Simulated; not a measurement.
# ILi2SbO4, r2SCAN: a self-consistent calculation at fixed positions

Program: an electronic-structure code (development build), plane waves with its own PAW datasets. The cell is a known structure type with other elements put in, at an estimated volume. It was generated, and needn't be a real material.

## Input

Lengths are in Å, energies in eV and positions fractional. Keys for the starting density, mixing and convergence are left out.

```yaml
crystal:
  lattice:
    - [3.617702, 0.0, 0.0]
    - [0.0, 3.617702, 0.0]
    - [0.0, 0.0, 8.872767]
  atoms:
    - { symbol: I, position: [0.0, 0.0, 0.5] }
    - { symbol: Li, position: [0.5, 0.5, 0.7416] }
    - { symbol: Li, position: [0.5, 0.5, 0.2584] }
    - { symbol: Sb, position: [0.0, 0.0, 0.0] }
    - { symbol: O, position: [0.5, 0.0, 0.858] }
    - { symbol: O, position: [0.0, 0.5, 0.858] }
    - { symbol: O, position: [0.5, 0.0, 0.142] }
    - { symbol: O, position: [0.0, 0.5, 0.142] }
kpoints:
  mp_grid: { grid: [5, 5, 2], shift: [0.5, 0.5, 0.5] }
magnetization:
  spin_polarized: false
scf:
  occupations: { method: fermi_dirac }
  lower_state_search: "off"
hamiltonian:
  pseudopotentials: { kind: paw }
  xc: r2scan
basis:
  ecutwfc: 500
```

## Result

- Free energy: -16709.5279 eV per cell, -2088.6910 eV per atom (its zero depends on the PAW datasets)
- Energy extrapolated to zero smearing: -16709.4374 eV per cell
- Valence electrons: 62
- k-points at the start of the run: 6
- Spin: not polarised

Electrons near each atom are the smooth valence density's integral over a sphere (radii in Å: I 1.40, Li 1.40, Sb 1.40, O 0.95). The spheres may overlap, only waves up to 11 Å⁻¹ are summed, and the values aren't ionic charges.

| Atom | Electrons |
|---|---|
| I 1 | 15.01 |
| Li 2 | 3.03 |
| Li 3 | 3.03 |
| Sb 4 | 13.00 |
| O 5 | 5.59 |
| O 6 | 5.59 |
| O 7 | 5.59 |
| O 8 | 5.59 |

Long-wave Fourier components of the smooth valence density, as its integral over the cell times exp(-iG·r), in electrons:

| h k l | d, Å | Re | Im |
|---|---|---|---|
| 0 0 1 | 8.873 | 12.3 | 0.00 |
| 0 0 2 | 4.436 | 15.1 | 0.00 |
| 0 1 0 | 3.618 | 17.5 | 0.00 |
| 1 0 0 | 3.618 | 17.5 | 0.00 |
| 0 1 1 | 3.350 | -1.53 | 0.00 |
| 0 1 -1 | 3.350 | -1.53 | 0.00 |
| 1 0 1 | 3.350 | -1.53 | 0.00 |
| 1 0 -1 | 3.350 | -1.53 | 0.00 |
| 0 0 3 | 2.958 | -16.7 | 0.00 |
| 0 1 2 | 2.804 | 21.3 | 0.00 |
| 0 1 -2 | 2.804 | 21.3 | 0.00 |
| 1 0 2 | 2.804 | 21.3 | 0.00 |
| 1 0 -2 | 2.804 | 21.3 | 0.00 |
| 1 1 0 | 2.558 | 3.72 | 0.00 |

This state isn't known to be the ground state.
